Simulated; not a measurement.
# F6InNb, HSE06: a self-consistent calculation at fixed positions

Program: an electronic-structure code (development build), plane waves with its own PAW datasets. The cell is a known structure type with other elements put in, at an estimated volume. It was generated, and needn't be a real material.

## Input

Lengths are in Å, energies in eV and positions fractional. Keys for the starting density, mixing and convergence are left out.

```yaml
crystal:
  lattice:
    - [5.624681, 0.0, 0.0]
    - [-2.81234, 4.871122, 0.0]
    - [-2.81234, 1.623707, 4.867719]
  atoms:
    - { symbol: F, position: [0.3454, 0.2543, 0.2598] }
    - { symbol: F, position: [0.7457, 0.8313, 0.2598] }
    - { symbol: F, position: [0.1687, 0.6546, 0.2598] }
    - { symbol: F, position: [0.6546, 0.7457, 0.7402] }
    - { symbol: F, position: [0.2543, 0.1687, 0.7402] }
    - { symbol: F, position: [0.8313, 0.3454, 0.7402] }
    - { symbol: In, position: [0.0, 0.0, 0.0] }
    - { symbol: Nb, position: [0.5, 0.5, 0.5] }
kpoints:
  mp_grid: { grid: [2, 2, 2], shift: [0, 0, 0] }
magnetization:
  spin_polarized: false
scf:
  occupations: { method: gaussian, width: 0.0181 }
hamiltonian:
  pseudopotentials: { kind: paw }
  xc: hse06
basis:
  ecutwfc: 420
```

## Result

The hybrid ran on the mesh above. Its free energy and density were then corrected to a 4×4×4 mesh, by adding the change that a PBE run showed between the two meshes.

- Free energy: -15007.9116 eV per cell, -1875.9889 eV per atom (its zero depends on the PAW datasets)
- Valence electrons: 68
- k-points at the start of the run: 4
- Spin: not polarised

Electrons near each atom are the smooth valence density's integral over a sphere (radii in Å: F 0.96, In 1.40, Nb 1.40). The spheres may overlap, only waves up to 11 Å⁻¹ are summed, and the values aren't ionic charges.

| Atom | Electrons |
|---|---|
| F 1 | 6.77 |
| F 2 | 6.77 |
| F 3 | 6.77 |
| F 4 | 6.77 |
| F 5 | 6.77 |
| F 6 | 6.77 |
| In 7 | 11.46 |
| Nb 8 | 11.48 |

Long-wave Fourier components of the smooth valence density, as its integral over the cell times exp(-iG·r), in electrons:

| h k l | d, Å | Re | Im |
|---|---|---|---|
| 0 0 1 | 4.868 | -1.94 | 0.00 |
| 0 1 0 | 4.621 | -0.73 | 0.00 |
| 1 0 0 | 4.621 | -0.73 | 0.00 |
| 1 -1 -1 | 4.621 | -0.73 | 0.00 |
| 0 1 1 | 4.052 | 26.3 | 0.00 |
| 1 0 -1 | 4.052 | 26.3 | 0.00 |
| 1 -1 0 | 4.052 | 26.3 | 0.00 |
| 0 1 -1 | 2.921 | 6.37 | 0.00 |
| 1 -1 -2 | 2.921 | 6.37 | 0.00 |
| 1 0 1 | 2.921 | 6.37 | 0.00 |
| 1 1 0 | 2.812 | -0.04 | 0.00 |
| 1 -2 -1 | 2.812 | -0.04 | 0.00 |
| 2 -1 -1 | 2.812 | -0.04 | 0.00 |
| 0 1 2 | 2.505 | 1.08 | 0.00 |

A later search on this cell and these settings reached a state 53 meV per atom lower, so the state above isn't the ground state.
